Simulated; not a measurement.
# Cs4Ge2S8, r2SCAN: a self-consistent calculation at fixed positions

Program: an electronic-structure code (development build), plane waves with its own PAW datasets. The cell is strained, with displaced atoms. It was generated, and needn't be a real material.

## Input

Lengths are in Å, energies in eV and positions fractional. Keys for the starting density, mixing and convergence are left out.

```yaml
crystal:
  lattice:
    - [0.004594, 7.107901, -0.123429]
    - [7.447575, -3.549359, 0.036214]
    - [-2.088757, 3.691569, -7.967244]
  atoms:
    - { symbol: Cs, position: [0.15069, 0.044343, 0.72351] }
    - { symbol: Cs, position: [0.818551, 0.933752, 0.295891] }
    - { symbol: Cs, position: [0.428098, 0.660721, 0.844803] }
    - { symbol: Cs, position: [0.53708, 0.300883, 0.182363] }
    - { symbol: Ge, position: [0.166684, 0.640369, 0.301211] }
    - { symbol: Ge, position: [0.874411, 0.407011, 0.701444] }
    - { symbol: S, position: [0.320263, 0.876297, 0.249176] }
    - { symbol: S, position: [0.712524, 0.105287, 0.705832] }
    - { symbol: S, position: [0.151703, 0.366892, 0.060873] }
    - { symbol: S, position: [0.859761, 0.643739, 0.896631] }
    - { symbol: S, position: [0.316405, 0.615512, 0.464086] }
    - { symbol: S, position: [0.18101, 0.378271, 0.51438] }
    - { symbol: S, position: [0.688451, 0.358872, 0.525414] }
    - { symbol: S, position: [0.827642, 0.603147, 0.473033] }
kpoints:
  mp_grid: { grid: [3, 3, 3], shift: [0.0, 0.0, 0.5] }
magnetization:
  spin_polarized: false
scf:
  occupations: { method: fermi_dirac, width: 0.0913 }
  lower_state_search: "off"
hamiltonian:
  pseudopotentials: { kind: paw }
  xc: r2scan
basis:
  ecutwfc: 500
```

## Result

- Free energy: -38607.1510 eV per cell, -2757.6536 eV per atom (its zero depends on the PAW datasets)
- Energy extrapolated to zero smearing: -38607.1510 eV per cell
- Valence electrons: 112
- k-points at the start of the run: 14
- Spin: not polarised

Electrons near each atom are the smooth valence density's integral over a sphere (radii in Å: Cs 1.40, Ge 1.40, S 1.32). The spheres may overlap, only waves up to 11 Å⁻¹ are summed, and the values aren't ionic charges.

| Atom | Electrons |
|---|---|
| Cs 1 | 6.70 |
| Cs 2 | 6.70 |
| Cs 3 | 6.72 |
| Cs 4 | 6.71 |
| Ge 5 | 13.70 |
| Ge 6 | 13.56 |
| S 7 | 5.69 |
| S 8 | 5.32 |
| S 9 | 5.24 |
| S 10 | 5.45 |
| S 11 | 5.73 |
| S 12 | 5.78 |
| S 13 | 5.59 |
| S 14 | 5.66 |

Long-wave Fourier components of the smooth valence density, as its integral over the cell times exp(-iG·r), in electrons:

| h k l | d, Å | Re | Im |
|---|---|---|---|
| 0 0 1 | 7.909 | -17.1 | 0.02 |
| 0 1 0 | 7.208 | -25.5 | 2.57 |
| 1 -1 1 | 6.204 | 12.0 | 1.80 |
| 0 1 -1 | 6.158 | -7.29 | 3.21 |
| 1 0 0 | 6.105 | 12.5 | -2.56 |
| 1 0 1 | 5.772 | -24.3 | 3.04 |
| 1 -1 0 | 5.621 | -20.8 | 1.42 |
| 0 1 1 | 4.762 | 20.5 | -1.89 |
| 1 -1 2 | 4.373 | 10.5 | 5.86 |
| 1 0 -1 | 4.240 | 11.2 | -7.62 |
| 1 -2 1 | 4.068 | 8.39 | -2.21 |
| 1 1 0 | 4.066 | 5.21 | 1.99 |
| 0 0 2 | 3.954 | -20.0 | 2.12 |
| 1 0 2 | 3.917 | 1.77 | -0.09 |

This state isn't known to be the ground state.
